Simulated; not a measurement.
# Y, PBE: a self-consistent calculation at fixed positions

Program: an electronic-structure code (development build), plane waves with its own PAW datasets. The cell is a known structure type with other elements put in, then strained and with its atoms displaced. It was generated, and needn't be a real material.

## Input

Lengths are in Å, energies in eV and positions fractional. Keys for the starting density, mixing and convergence are left out.

```yaml
crystal:
  lattice:
    - [-0.004821, 2.467542, 2.459262]
    - [2.472218, -0.004789, 2.45923]
    - [2.461993, 2.457285, 0.005436]
  atoms:
    - { symbol: "Y", position: [0.932638, 0.003931, 0.031452] }
kpoints:
  mp_grid: { grid: [6, 6, 6], shift: [0.0, 0.5, 0.5] }
magnetization:
  spin_polarized: false
scf:
  occupations: { method: fermi_dirac }
  lower_state_search: "off"
hamiltonian:
  pseudopotentials: { kind: paw }
  xc: pbe
basis:
  ecutwfc: 420
```

## Result

- Free energy: -3848.6348 eV per cell, -3848.6348 eV per atom (its zero depends on the PAW datasets)
- Energy extrapolated to zero smearing: -3848.6096 eV per cell
- Valence electrons: 11
- k-points at the start of the run: 108
- Spin: not polarised

Electrons near each atom are the smooth valence density's integral over a sphere (radii in Å: Y 1.40). The spheres may overlap, only waves up to 11 Å⁻¹ are summed, and the values aren't ionic charges.

| Atom | Electrons |
|---|---|
| Y 1 | 8.94 |

Long-wave Fourier components of the smooth valence density, as its integral over the cell times exp(-iG·r), in electrons:

| h k l | d, Å | Re | Im |
|---|---|---|---|
| 1 0 0 | 2.850 | 4.46 | 2.01 |
| 0 1 0 | 2.850 | 4.88 | -0.12 |
| 1 1 1 | 2.843 | 4.77 | 0.97 |
| 0 0 1 | 2.835 | 4.76 | -0.95 |
| 0 1 1 | 2.470 | 4.00 | -0.91 |
| 1 0 1 | 2.465 | 3.99 | 0.92 |
| 1 1 0 | 2.457 | 3.75 | 1.58 |
| 1 -1 0 | 1.750 | 1.91 | 0.92 |
| 1 2 1 | 1.744 | 2.06 | 0.37 |
| 2 1 1 | 1.742 | 1.70 | 1.23 |
| 1 0 -1 | 1.740 | 1.69 | 1.21 |
| 1 1 2 | 1.739 | 2.08 | 0.01 |
| 0 1 -1 | 1.738 | 2.05 | 0.36 |
| 0 2 1 | 1.491 | 1.17 | -0.29 |

This state isn't known to be the ground state.
